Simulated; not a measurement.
# Tl4O2, PBE: a self-consistent calculation at fixed positions

Program: an electronic-structure code (development build), plane waves with its own PAW datasets. The cell is strained, with displaced atoms. It was generated, and needn't be a real material.

## Input

Lengths are in Å, energies in eV and positions fractional. Keys for the starting density, mixing and convergence are left out.

```yaml
crystal:
  lattice:
    - [1.715935, 2.961034, 0.110833]
    - [-1.6458, 2.920541, -0.012708]
    - [0.419815, -1.75729, 12.904305]
  atoms:
    - { symbol: Tl, position: [0.314527, 0.23491, 0.880709] }
    - { symbol: Tl, position: [0.742244, 0.678415, 0.143417] }
    - { symbol: Tl, position: [0.124111, 0.098799, 0.385112] }
    - { symbol: Tl, position: [0.847082, 0.960874, 0.647608] }
    - { symbol: O, position: [0.46513, 0.373428, 0.25818] }
    - { symbol: O, position: [0.568214, 0.572516, 0.759514] }
kpoints:
  mp_grid: { grid: [6, 6, 2], shift: [0.0, 0.5, 0.0] }
magnetization:
  spin_polarized: false
scf:
  occupations: { method: gaussian, width: 0.0146 }
  lower_state_search: "off"
hamiltonian:
  pseudopotentials: { kind: paw }
  xc: pbe
basis:
  ecutwfc: 420
```

## Result

- Free energy: -46909.1969 eV per cell, -7818.1995 eV per atom (its zero depends on the PAW datasets)
- Energy extrapolated to zero smearing: -46909.1969 eV per cell
- Valence electrons: 64
- k-points at the start of the run: 36
- Spin: not polarised

Electrons near each atom are the smooth valence density's integral over a sphere (radii in Å: Tl 1.40, O 0.95). The spheres may overlap, only waves up to 11 Å⁻¹ are summed, and the values aren't ionic charges.

| Atom | Electrons |
|---|---|
| Tl 1 | 11.26 |
| Tl 2 | 11.27 |
| Tl 3 | 11.22 |
| Tl 4 | 11.33 |
| O 5 | 5.55 |
| O 6 | 5.61 |

Long-wave Fourier components of the smooth valence density, as its integral over the cell times exp(-iG·r), in electrons:

| h k l | d, Å | Re | Im |
|---|---|---|---|
| 0 0 1 | 12.907 | 0.08 | 0.45 |
| 0 0 2 | 6.454 | -14.7 | 1.83 |
| 0 0 3 | 4.302 | -0.46 | -1.08 |
| 0 0 4 | 3.227 | -18.3 | 8.11 |
| 1 0 0 | 2.951 | -2.61 | 2.21 |
| 1 1 -1 | 2.924 | -4.44 | -1.59 |
| 1 1 0 | 2.919 | -3.69 | -1.15 |
| 1 0 1 | 2.877 | -8.82 | -1.24 |
| 1 0 -1 | 2.876 | -7.13 | 1.34 |
| 0 1 -1 | 2.874 | -9.54 | -2.31 |
| 0 1 0 | 2.869 | 2.42 | -4.01 |
| 1 1 -2 | 2.788 | -11.7 | -0.83 |
| 1 1 1 | 2.777 | -15.7 | 2.05 |
| 0 1 -2 | 2.745 | -10.6 | -3.18 |

This state isn't known to be the ground state.
